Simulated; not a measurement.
# Br8Be4, a composed functional: a self-consistent calculation at fixed positions

Program: an electronic-structure code (development build), plane waves with its own PAW datasets. The cell is a slab in vacuum. It was generated, and needn't be a real material.

## Input

Lengths are in Å, energies in eV and positions fractional. Keys for the starting density, mixing and convergence are left out.

```yaml
crystal:
  lattice:
    - [5.443022, 0.0, 0.0]
    - [-2.285772, 5.827251, 0.0]
    - [0.0, 0.0, 25.74549449]
  atoms:
    - { symbol: Br, position: [0.179878, 0.019731, 0.42940291] }
    - { symbol: Br, position: [0.946303, 0.535031, 0.60378351] }
    - { symbol: Br, position: [0.56203, 0.639736, 0.38042945] }
    - { symbol: Br, position: [0.298356, 0.204953, 0.57579646] }
    - { symbol: Br, position: [0.894597, 0.422624, 0.48069115] }
    - { symbol: Br, position: [0.651223, 0.999174, 0.66984515] }
    - { symbol: Br, position: [0.864346, 0.183899, 0.33015486] }
    - { symbol: Br, position: [0.596256, 0.784303, 0.5186531] }
    - { symbol: Be, position: [0.815506, 0.687487, 0.44349906] }
    - { symbol: Be, position: [0.537317, 0.277048, 0.63972929] }
    - { symbol: Be, position: [0.985744, 0.940927, 0.35004685] }
    - { symbol: Be, position: [0.705205, 0.493861, 0.54999525] }
kpoints:
  mp_grid: { grid: [4, 3, 1], shift: [0.5, 0.5, 0.0] }
magnetization:
  spin_polarized: false
scf:
  occupations: { method: cold, width: 0.2948 }
  lower_state_search: "off"
hamiltonian:
  pseudopotentials: { kind: paw }
  xc: { exchange: { pbe: 0.61, b88: 0.39 }, correlation: lyp }
efield:
  axis: 3
  dipole_correction: true
basis:
  ecutwfc: 420
```

## Result

- Free energy: -22681.2193 eV per cell, -1890.1016 eV per atom (its zero depends on the PAW datasets)
- Energy extrapolated to zero smearing: -22681.2193 eV per cell
- Valence electrons: 64
- k-points at the start of the run: 6
- Spin: not polarised

Electrons near each atom are the smooth valence density's integral over a sphere (radii in Å: Br 1.40, Be 1.31). The spheres may overlap, only waves up to 11 Å⁻¹ are summed, and the values aren't ionic charges.

| Atom | Electrons |
|---|---|
| Br 1 | 6.09 |
| Br 2 | 6.26 |
| Br 3 | 6.13 |
| Br 4 | 6.16 |
| Br 5 | 6.22 |
| Br 6 | 6.06 |
| Br 7 | 6.17 |
| Br 8 | 6.12 |
| Be 9 | 2.14 |
| Be 10 | 1.86 |
| Be 11 | 1.91 |
| Be 12 | 2.52 |

Long-wave Fourier components of the smooth valence density, as its integral over the cell times exp(-iG·r), in electrons:

| h k l | d, Å | Re | Im |
|---|---|---|---|
| 0 0 1 | 25.745 | -49.4 | -0.47 |
| 0 0 2 | 12.873 | 18.1 | 0.07 |
| 0 0 3 | 8.582 | 5.83 | 1.13 |
| 0 0 4 | 6.436 | -10.2 | -2.10 |
| 0 1 0 | 5.827 | 1.57 | -2.43 |
| 0 1 1 | 5.684 | 1.93 | 0.28 |
| 0 1 -1 | 5.684 | 1.07 | 0.31 |
| 0 1 2 | 5.309 | -9.39 | 5.41 |
| 0 1 -2 | 5.309 | -3.81 | 1.59 |
| 0 0 5 | 5.149 | 2.40 | 1.84 |
| 1 0 0 | 5.067 | 1.04 | 11.1 |
| 1 0 1 | 4.972 | -0.75 | -10.4 |
| 1 0 -1 | 4.972 | -1.25 | -2.71 |
| 0 1 3 | 4.821 | 12.3 | -9.19 |

This state isn't known to be the ground state.
